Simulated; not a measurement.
# La2Se4V2O2, a composed functional: a self-consistent calculation at fixed positions

Program: an electronic-structure code (development build), plane waves with its own PAW datasets. The cell is a slab in vacuum. It was generated, and needn't be a real material.

## Input

Lengths are in Å, energies in eV and positions fractional. Keys for the starting density, mixing and convergence are left out.

```yaml
crystal:
  lattice:
    - [3.804097, 0.0, 0.0]
    - [-0.066377, -8.408688, 0.0]
    - [0.0, 0.0, 15.32026]
  atoms:
    - { symbol: La, position: [0.133547, 0.816595, 0.101852] }
    - { symbol: La, position: [0.591185, 0.232463, 0.133795] }
    - { symbol: Se, position: [0.536684, 0.808261, 0.272497] }
    - { symbol: Se, position: [0.53114, 0.213451, 0.346092] }
    - { symbol: Se, position: [0.54928, 0.536124, 0.044188] }
    - { symbol: Se, position: [0.087502, 0.452906, 0.202523] }
    - { symbol: V, position: [0.087873, 0.999379, 0.312392] }
    - { symbol: V, position: [0.548814, 0.489256, 0.31059] }
    - { symbol: O, position: [0.593381, 0.95804, 0.053005] }
    - { symbol: O, position: [0.036766, 0.068027, 0.185041] }
kpoints:
  mp_grid: { grid: [5, 2, 1], shift: [0.0, 0.5, 0.0] }
magnetization:
  spin_polarized: false
scf:
  occupations: { method: gaussian, width: 0.2754 }
  lower_state_search: "off"
hamiltonian:
  pseudopotentials: { kind: paw }
  xc: { exchange: r2scan, correlation: pbesol }
basis:
  ecutwfc: 500
```

## Result

- Free energy: -41476.0149 eV per cell, -4147.6015 eV per atom (its zero depends on the PAW datasets)
- Energy extrapolated to zero smearing: -41475.7820 eV per cell
- Valence electrons: 124
- k-points at the start of the run: 5
- Spin: not polarised

Electrons near each atom are the smooth valence density's integral over a sphere (radii in Å: La 1.40, Se 1.40, V 1.40, O 0.95). The spheres may overlap, only waves up to 11 Å⁻¹ are summed, and the values aren't ionic charges.

| Atom | Electrons |
|---|---|
| La 1 | 8.21 |
| La 2 | 8.22 |
| Se 3 | 15.19 |
| Se 4 | 15.17 |
| Se 5 | 15.05 |
| Se 6 | 15.25 |
| V 7 | 11.95 |
| V 8 | 11.93 |
| O 9 | 5.65 |
| O 10 | 5.70 |

Long-wave Fourier components of the smooth valence density, as its integral over the cell times exp(-iG·r), in electrons:

| h k l | d, Å | Re | Im |
|---|---|---|---|
| 0 0 1 | 15.320 | 22.6 | -92.8 |
| 0 1 0 | 8.409 | -4.60 | -4.04 |
| 0 0 2 | 7.660 | -34.2 | -7.15 |
| 0 1 1 | 7.371 | -15.6 | 9.77 |
| 0 1 -1 | 7.371 | -4.49 | 9.83 |
| 0 1 2 | 5.663 | 2.72 | 13.1 |
| 0 1 -2 | 5.663 | -12.4 | -3.97 |
| 0 0 3 | 5.107 | 26.7 | 2.67 |
| 0 1 3 | 4.365 | -2.62 | 2.39 |
| 0 1 -3 | 4.365 | 8.47 | 3.88 |
| 0 2 0 | 4.204 | 19.0 | 7.99 |
| 0 2 1 | 4.054 | 23.3 | -8.53 |
| 0 2 -1 | 4.054 | 4.36 | 12.2 |
| 0 0 4 | 3.830 | 2.70 | -35.6 |

This state isn't known to be the ground state.
